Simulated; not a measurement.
# F8Li4Cs4, PBE: a self-consistent calculation at fixed positions

Program: an electronic-structure code (development build), plane waves with its own PAW datasets. The cell is a slab in vacuum. It was generated, and needn't be a real material.

## Input

Lengths are in Å, energies in eV and positions fractional. Keys for the starting density, mixing and convergence are left out.

```yaml
crystal:
  lattice:
    - [6.027163, 0.0, 0.0]
    - [0.073222, -8.218864, 0.0]
    - [0.0, 0.0, 16.894725]
  atoms:
    - { symbol: F, position: [0.880531, 0.761923, 0.159045] }
    - { symbol: F, position: [0.373548, 0.25235, 0.03651] }
    - { symbol: Li, position: [0.637535, 0.636597, 0.11702] }
    - { symbol: Li, position: [0.124295, 0.862815, 0.115701] }
    - { symbol: Li, position: [0.62628, 0.357988, 0.062723] }
    - { symbol: Li, position: [0.122083, 0.150059, 0.065051] }
    - { symbol: Cs, position: [0.122568, 0.931985, 0.333791] }
    - { symbol: Cs, position: [0.626994, 0.567849, 0.32996] }
    - { symbol: Cs, position: [0.623495, 0.070381, 0.205589] }
    - { symbol: Cs, position: [0.125314, 0.441601, 0.197719] }
    - { symbol: F, position: [0.378958, 0.750456, 0.159501] }
    - { symbol: F, position: [0.880688, 0.256176, 0.021745] }
    - { symbol: F, position: [0.625541, 0.579155, 0.019665] }
    - { symbol: F, position: [0.138334, 0.921362, 0.022148] }
    - { symbol: F, position: [0.634953, 0.423252, 0.164238] }
    - { symbol: F, position: [0.121948, 0.080051, 0.170635] }
kpoints:
  mp_grid: { grid: [3, 3, 1], shift: [0.5, 0.0, 0.0] }
magnetization:
  spin_polarized: false
scf:
  occupations: { method: fermi_dirac }
  lower_state_search: "off"
hamiltonian:
  pseudopotentials: { kind: paw }
  xc: pbe
basis:
  ecutwfc: 420
```

## Result

- Free energy: -29981.5119 eV per cell, -1873.8445 eV per atom (its zero depends on the PAW datasets)
- Energy extrapolated to zero smearing: -29981.3500 eV per cell
- Valence electrons: 104
- k-points at the start of the run: 5
- Spin: not polarised

Electrons near each atom are the smooth valence density's integral over a sphere (radii in Å: F 0.96, Li 1.40, Cs 1.40). The spheres may overlap, only waves up to 11 Å⁻¹ are summed, and the values aren't ionic charges.

| Atom | Electrons |
|---|---|
| F 1 | 6.68 |
| F 2 | 6.65 |
| Li 3 | 4.18 |
| Li 4 | 4.53 |
| Li 5 | 4.21 |
| Li 6 | 4.05 |
| Cs 7 | 6.67 |
| Cs 8 | 6.67 |
| Cs 9 | 6.67 |
| Cs 10 | 6.68 |
| F 11 | 6.67 |
| F 12 | 6.61 |
| F 13 | 6.61 |
| F 14 | 6.62 |
| F 15 | 6.70 |
| F 16 | 6.69 |

Long-wave Fourier components of the smooth valence density, as its integral over the cell times exp(-iG·r), in electrons:

| h k l | d, Å | Re | Im |
|---|---|---|---|
| 0 0 1 | 16.895 | 49.2 | -65.3 |
| 0 0 2 | 8.447 | -2.30 | -37.9 |
| 0 1 0 | 8.219 | -0.21 | 0.16 |
| 0 1 1 | 7.391 | 4.18 | -8.54 |
| 0 1 -1 | 7.391 | -6.02 | -7.86 |
| 1 0 0 | 6.027 | 0.51 | -0.03 |
| 0 1 2 | 5.891 | -3.84 | -9.09 |
| 0 1 -2 | 5.891 | 1.86 | -10.2 |
| 1 0 1 | 5.676 | -0.04 | -0.37 |
| 1 0 -1 | 5.676 | 0.28 | -0.06 |
| 0 0 3 | 5.632 | -1.45 | -13.6 |
| 1 0 2 | 4.906 | -0.90 | -0.16 |
| 1 0 -2 | 4.906 | 0.83 | -0.60 |
| 1 1 0 | 4.881 | 20.1 | -20.9 |

This state isn't known to be the ground state.
